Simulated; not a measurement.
# Ir4Cl8, PBE: a self-consistent calculation at fixed positions

Program: an electronic-structure code (development build), plane waves with its own PAW datasets. The cell is a known structure type with other elements put in, then strained and with its atoms displaced. It was generated, and needn't be a real material.

## Input

Lengths are in Å, energies in eV and positions fractional. Keys for the starting density, mixing and convergence are left out.

```yaml
crystal:
  lattice:
    - [8.211073, 0.001074, 0.069388]
    - [0.001333, 10.271255, 0.13527]
    - [0.032431, 0.050933, 3.82286]
  atoms:
    - { symbol: Ir, position: [0.069054, 0.811123, 0.215872] }
    - { symbol: Ir, position: [0.900642, 0.222816, 0.757593] }
    - { symbol: Ir, position: [0.622423, 0.712861, 0.700865] }
    - { symbol: Ir, position: [0.396622, 0.315293, 0.239625] }
    - { symbol: Cl, position: [0.102923, 0.132302, 0.265607] }
    - { symbol: Cl, position: [0.898831, 0.886645, 0.727929] }
    - { symbol: Cl, position: [0.621773, 0.427729, 0.710675] }
    - { symbol: Cl, position: [0.405157, 0.606751, 0.172267] }
    - { symbol: Cl, position: [0.814075, 0.636838, 0.309089] }
    - { symbol: Cl, position: [0.14649, 0.380673, 0.760946] }
    - { symbol: Cl, position: [0.297315, 0.892224, 0.813357] }
    - { symbol: Cl, position: [0.638172, 0.125796, 0.225857] }
kpoints:
  mp_grid: { grid: [3, 2, 5], shift: [0.5, 0.5, 0.5] }
magnetization:
  spin_polarized: false
scf:
  occupations: { method: fermi_dirac }
  lower_state_search: "off"
hamiltonian:
  pseudopotentials: { kind: paw }
  xc: pbe
basis:
  ecutwfc: 420
```

## Result

- Free energy: -56366.3253 eV per cell, -4697.1938 eV per atom (its zero depends on the PAW datasets)
- Energy extrapolated to zero smearing: -56365.9543 eV per cell
- Valence electrons: 124
- k-points at the start of the run: 15
- Spin: not polarised

Electrons near each atom are the smooth valence density's integral over a sphere (radii in Å: Ir 1.40, Cl 1.28). The spheres may overlap, only waves up to 11 Å⁻¹ are summed, and the values aren't ionic charges.

| Atom | Electrons |
|---|---|
| Ir 1 | 15.44 |
| Ir 2 | 15.28 |
| Ir 3 | 15.43 |
| Ir 4 | 15.22 |
| Cl 5 | 6.04 |
| Cl 6 | 6.12 |
| Cl 7 | 6.02 |
| Cl 8 | 6.05 |
| Cl 9 | 6.17 |
| Cl 10 | 6.05 |
| Cl 11 | 6.07 |
| Cl 12 | 6.02 |

Long-wave Fourier components of the smooth valence density, as its integral over the cell times exp(-iG·r), in electrons:

| h k l | d, Å | Re | Im |
|---|---|---|---|
| 0 1 0 | 10.268 | -2.38 | 0.51 |
| 1 0 0 | 8.210 | 3.80 | 4.26 |
| 1 -1 0 | 6.413 | 26.1 | -2.32 |
| 1 1 0 | 6.412 | 15.1 | -1.43 |
| 0 2 0 | 5.134 | -39.0 | 7.66 |
| 1 -2 0 | 4.353 | -27.9 | -11.1 |
| 1 2 0 | 4.353 | 15.3 | -0.35 |
| 2 0 0 | 4.105 | 11.2 | -1.81 |
| 0 0 1 | 3.821 | 1.36 | 0.03 |
| 2 -1 0 | 3.812 | -18.8 | -0.66 |
| 2 1 0 | 3.812 | 22.9 | -3.98 |
| 0 1 1 | 3.613 | 1.99 | -2.62 |
| 0 1 -1 | 3.551 | 3.38 | -0.35 |
| 1 0 1 | 3.487 | -19.9 | -5.06 |

This state isn't known to be the ground state.
